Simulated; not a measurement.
# O2NaNb, r2SCAN: a self-consistent calculation at fixed positions

Program: an electronic-structure code (development build), plane waves with its own PAW datasets. The cell is a known structure type with other elements put in, at an estimated volume. It was generated, and needn't be a real material.

## Input

Lengths are in Å, energies in eV and positions fractional. Keys for the starting density, mixing and convergence are left out.

```yaml
crystal:
  lattice:
    - [0.0, 2.94497785, 0.0]
    - [2.89864064, -1.47248842, 0.0]
    - [-0.5866782, 1.47248842, -5.47316846]
  atoms:
    - { symbol: O, position: [0.278, 0.761, 0.205] }
    - { symbol: O, position: [0.722, 0.239, 0.795] }
    - { symbol: Na, position: [0.5, 0.5, 0.5] }
    - { symbol: Nb, position: [0.0, 0.0, 0.0] }
kpoints:
  mp_grid: { grid: [7, 6, 4], shift: [0.0, 0.5, 0.0] }
magnetization:
  spin_polarized: false
scf:
  occupations: { method: methfessel_paxton, width: 0.0278 }
  lower_state_search: "off"
hamiltonian:
  pseudopotentials: { kind: paw }
  xc: r2scan
basis:
  ecutwfc: 500
```

## Result

- Free energy: -7192.0641 eV per cell, -1798.0160 eV per atom (its zero depends on the PAW datasets)
- Energy extrapolated to zero smearing: -7192.0641 eV per cell
- Valence electrons: 34
- k-points at the start of the run: 84
- Spin: not polarised

Electrons near each atom are the smooth valence density's integral over a sphere (radii in Å: O 0.95, Na 1.40, Nb 1.40). The spheres may overlap, only waves up to 11 Å⁻¹ are summed, and the values aren't ionic charges.

| Atom | Electrons |
|---|---|
| O 1 | 5.81 |
| O 2 | 5.81 |
| Na 3 | 8.45 |
| Nb 4 | 11.88 |

Long-wave Fourier components of the smooth valence density, as the integral over the cell of the density times exp(-iG·r), in electrons:

| h k l | d, Å | Re | Im |
|---|---|---|---|
| 0 0 1 | 5.473 | 5.47 | 0.00 |
| 0 1 0 | 2.882 | 0.56 | 0.00 |
| 0 0 2 | 2.737 | 5.23 | 0.00 |
| 0 1 -1 | 2.670 | 4.45 | 0.00 |
| 1 0 0 | 2.579 | -1.98 | 0.00 |
| 1 -1 1 | 2.579 | -1.99 | 0.00 |
| 1 0 1 | 2.523 | 3.79 | 0.00 |
| 1 -1 0 | 2.523 | 3.79 | 0.00 |
| 0 1 1 | 2.445 | 18.9 | 0.00 |
| 1 0 -1 | 2.180 | 16.1 | 0.00 |
| 1 -1 2 | 2.180 | 16.1 | 0.00 |
| 0 1 -2 | 2.099 | -5.22 | 0.00 |
| 1 0 2 | 2.082 | -3.83 | 0.00 |
| 1 -1 -1 | 2.082 | -3.83 | 0.00 |

This state isn't known to be the ground state.
